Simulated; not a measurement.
# OsF3, r2SCAN: a self-consistent calculation at fixed positions

Program: an electronic-structure code (development build), plane waves with its own PAW datasets. The system is an isolated atom, molecule or cluster in a periodic box.

## Input

Lengths are in Å, energies in eV and positions fractional. Keys for the starting density, mixing and convergence are left out.

```yaml
crystal:
  lattice:
    - [9.53617, 0.0, 0.0]
    - [0.0, 9.56439, 0.0]
    - [0.0, 0.0, 10.334156]
  atoms:
    - { symbol: Os, position: [0.55946789, 0.423402697, 0.462109264], spin: 2 }
    - { symbol: F, position: [0.465525682, 0.378033333, 0.65012547] }
    - { symbol: F, position: [0.620847976, 0.621966667, 0.490192645] }
    - { symbol: F, position: [0.379152024, 0.432002995, 0.34987453] }
kpoints:
  mp_grid: { grid: [1, 1, 1], shift: [0.0, 0.0, 0.0] }
magnetization:
  spin_polarized: true
scf:
  occupations: { method: gaussian, width: 0.0579 }
hamiltonian:
  pseudopotentials: { kind: paw }
  xc: r2scan
basis:
  ecutwfc: 500
```

## Result

- Free energy: -13819.2995 eV per cell, -3454.8249 eV per atom (its zero depends on the PAW datasets)
- Energy extrapolated to zero smearing: -13819.2995 eV per cell
- Valence electrons: 37
- k-points at the start of the run: 1
- Spin: collinear
- Total spin moment of the cell: about 5.0 μB

Electrons near each atom are the smooth valence density's integral over a sphere (radii in Å: Os 1.40, F 0.96). The spheres may overlap, only waves up to 11 Å⁻¹ are summed, and the values aren't ionic charges. The spin moments are the program's own, from other spheres that don't overlap.

| Atom | Electrons | Spin moment, μB |
|---|---|---|
| Os 1 | 14.06 | 2.46 |
| F 2 | 6.59 | 0.28 |
| F 3 | 6.64 | 0.23 |
| F 4 | 6.61 | 0.24 |

Long-wave Fourier components of the smooth valence density, as its integral over the cell times exp(-iG·r), in electrons:

| h k l | d, Å | Re | Im |
|---|---|---|---|
| 0 0 1 | 10.334 | -29.4 | -3.78 |
| 0 1 0 | 9.564 | -29.3 | -9.53 |
| 1 0 0 | 9.536 | -30.4 | 3.61 |
| 0 1 1 | 7.019 | 23.7 | 9.98 |
| 0 1 -1 | 7.019 | 22.8 | 1.62 |
| 1 0 1 | 7.008 | 22.9 | -4.00 |
| 1 0 -1 | 7.008 | 25.3 | -7.68 |
| 1 1 0 | 6.753 | 20.0 | 6.71 |
| 1 -1 0 | 6.753 | 28.1 | -11.4 |
| 1 1 1 | 5.653 | -15.9 | -3.62 |
| 1 1 -1 | 5.653 | -16.7 | 0.43 |
| 1 -1 1 | 5.653 | -19.6 | 7.21 |
| 1 -1 -1 | 5.653 | -24.3 | 13.0 |
| 0 0 2 | 5.167 | 13.4 | 6.45 |

This state isn't known to be the ground state.
